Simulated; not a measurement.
# Co2Ti2O6, PBE +U: a self-consistent calculation at fixed positions

Program: an electronic-structure code (development build), plane waves with its own PAW datasets. The cell is a known structure type with other elements put in, at an estimated volume. It was generated, and needn't be a real material.

## Input

Lengths are in Å, energies in eV and positions fractional. Keys for the starting density, mixing and convergence are left out.

```yaml
crystal:
  lattice:
    - [2.55434613, 4.42425515, 0.0]
    - [-2.55434613, 4.42425515, 0.0]
    - [0.0, -2.94950009, 4.71010274]
  atoms:
    - { symbol: Co, position: [0.3565, 0.3565, 0.0695] }
    - { symbol: Co, position: [0.6435, 0.6435, 0.9305] }
    - { symbol: Ti, position: [0.14696, 0.14696, 0.44088] }
    - { symbol: Ti, position: [0.85304, 0.85304, 0.55912] }
    - { symbol: O, position: [0.56343, 0.95053, 0.73437] }
    - { symbol: O, position: [0.22041, 0.56343, 0.73437] }
    - { symbol: O, position: [0.95053, 0.22041, 0.73437] }
    - { symbol: O, position: [0.43657, 0.04947, 0.26563] }
    - { symbol: O, position: [0.77959, 0.43657, 0.26563] }
    - { symbol: O, position: [0.04947, 0.77959, 0.26563] }
kpoints:
  mp_grid: { grid: [4, 4, 4], shift: [0.0, 0.0, 0.5] }
magnetization:
  spin_polarized: true
scf:
  occupations: { method: fermi_dirac, width: 0.0159 }
hamiltonian:
  pseudopotentials: { kind: paw }
  xc: pbe
  hubbard:
    projectors: all-electron-ortho-atomic
    sites:
      - { species: Co, l: d, u: 3.7, j: 0.42 }
      - { species: Ti, l: d, u: 7.32, j: 0.46 }
basis:
  ecutwfc: 420
```

## Result

- Free energy: -18649.6850 eV per cell, -1864.9685 eV per atom (its zero depends on the PAW datasets)
- Energy extrapolated to zero smearing: -18649.6850 eV per cell
- Valence electrons: 94
- k-points at the start of the run: 32 (the crystal's symmetry wasn't imposed)
- Spin: collinear
- Total spin moment of the cell: about 6.0 μB

Electrons near each atom are the smooth valence density's integral over a sphere (radii in Å: Co 1.39, Ti 1.40, O 0.95). The spheres may overlap, only waves up to 11 Å⁻¹ are summed, and the values aren't ionic charges. The spin moments are the program's own, from other spheres that don't overlap.

| Atom | Electrons | Spin moment, μB |
|---|---|---|
| Co 1 | 16.29 | 2.57 |
| Co 2 | 16.29 | 2.57 |
| Ti 3 | 11.87 | 0.05 |
| Ti 4 | 11.87 | 0.05 |
| O 5 | 5.78 | 0.05 |
| O 6 | 5.78 | 0.05 |
| O 7 | 5.78 | 0.05 |
| O 8 | 5.78 | 0.05 |
| O 9 | 5.78 | 0.05 |
| O 10 | 5.78 | 0.05 |

Long-wave Fourier components of the smooth valence density, as its integral over the cell times exp(-iG·r), in electrons:

| h k l | d, Å | Re | Im |
|---|---|---|---|
| 0 0 1 | 4.710 | 6.13 | 0.00 |
| 0 1 0 | 4.222 | -4.76 | 0.00 |
| 1 0 0 | 4.222 | -4.76 | 0.00 |
| 1 1 -1 | 4.222 | -4.76 | 0.00 |
| 1 1 0 | 3.750 | -13.9 | 0.00 |
| 0 1 -1 | 3.750 | -13.9 | 0.00 |
| 1 0 -1 | 3.750 | -13.9 | 0.00 |
| 0 1 1 | 2.761 | -30.3 | 0.00 |
| 1 0 1 | 2.761 | -30.3 | 0.00 |
| 1 1 -2 | 2.761 | -30.3 | 0.00 |
| 1 -1 0 | 2.554 | 23.5 | 0.00 |
| 1 2 -1 | 2.554 | 23.5 | 0.00 |
| 2 1 -1 | 2.554 | 23.5 | 0.00 |
| 1 1 1 | 2.382 | 2.15 | 0.00 |

This state isn't known to be the ground state.
